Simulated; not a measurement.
# HoSi2Pt2, PBE: a self-consistent calculation at fixed positions

Program: an electronic-structure code (development build), plane waves with its own PAW datasets. The cell is strained, with displaced atoms. It was generated, and needn't be a real material.

## Input

Lengths are in Å, energies in eV and positions fractional. Keys for the starting density, mixing and convergence are left out.

```yaml
crystal:
  lattice:
    - [0.062407, 4.179897, 0.005597]
    - [4.075198, 0.062407, -0.009603]
    - [2.080185, 2.114518, -4.882105]
  atoms:
    - { symbol: Ho, position: [0.00321, 0.039594, 0.01057] }
    - { symbol: Si, position: [0.390242, 0.379864, 0.247568] }
    - { symbol: Si, position: [0.622634, 0.634748, 0.71899] }
    - { symbol: Pt, position: [0.751855, 0.256525, 0.542619] }
    - { symbol: Pt, position: [0.256037, 0.748004, 0.517544] }
kpoints:
  mp_grid: { grid: [5, 5, 4], shift: [0.5, 0.0, 0.5] }
magnetization:
  spin_polarized: true
scf:
  occupations: { method: cold, width: 0.0438 }
hamiltonian:
  pseudopotentials: { kind: paw }
  xc: pbe
basis:
  ecutwfc: 420
```

## Result

- Free energy: -37640.4480 eV per cell, -7528.0896 eV per atom (its zero depends on the PAW datasets)
- Energy extrapolated to zero smearing: -37640.4475 eV per cell
- Valence electrons: 65
- k-points at the start of the run: 50
- Spin: collinear
- Total spin moment of the cell: about 3.6 μB

Electrons near each atom are the smooth valence density's integral over a sphere (radii in Å: Ho 1.40, Si 1.40, Pt 1.40). The spheres may overlap, only waves up to 11 Å⁻¹ are summed, and the values aren't ionic charges. The spin moments are the program's own, from other spheres that don't overlap.

| Atom | Electrons | Spin moment, μB |
|---|---|---|
| Ho 1 | 18.89 | 3.58 |
| Si 2 | 3.71 | 0.00 |
| Si 3 | 4.70 | 0.00 |
| Pt 4 | 17.50 | 0.01 |
| Pt 5 | 17.46 | 0.01 |

Long-wave Fourier components of the smooth valence density, as its integral over the cell times exp(-iG·r), in electrons:

| h k l | d, Å | Re | Im |
|---|---|---|---|
| 0 0 1 | 4.880 | -12.0 | 4.36 |
| 1 0 0 | 3.845 | 12.5 | -0.18 |
| 1 0 1 | 3.837 | 11.7 | -1.13 |
| 0 1 1 | 3.766 | 15.1 | -5.52 |
| 0 1 0 | 3.753 | 11.8 | -3.71 |
| 1 1 1 | 2.962 | -6.17 | 0.55 |
| 1 -1 0 | 2.874 | -6.29 | 3.20 |
| 1 0 -1 | 2.571 | 14.6 | 0.72 |
| 1 0 2 | 2.563 | 15.3 | -2.68 |
| 0 1 2 | 2.548 | 8.87 | -2.96 |
| 0 1 -1 | 2.536 | 11.6 | -2.45 |
| 1 1 2 | 2.534 | 26.9 | -11.9 |
| 1 1 0 | 2.530 | 29.5 | -3.92 |
| 1 -1 -1 | 2.482 | 28.3 | 6.48 |

This state isn't known to be the ground state. An open f shell has many self-consistent states, and a run often ends in a higher one.
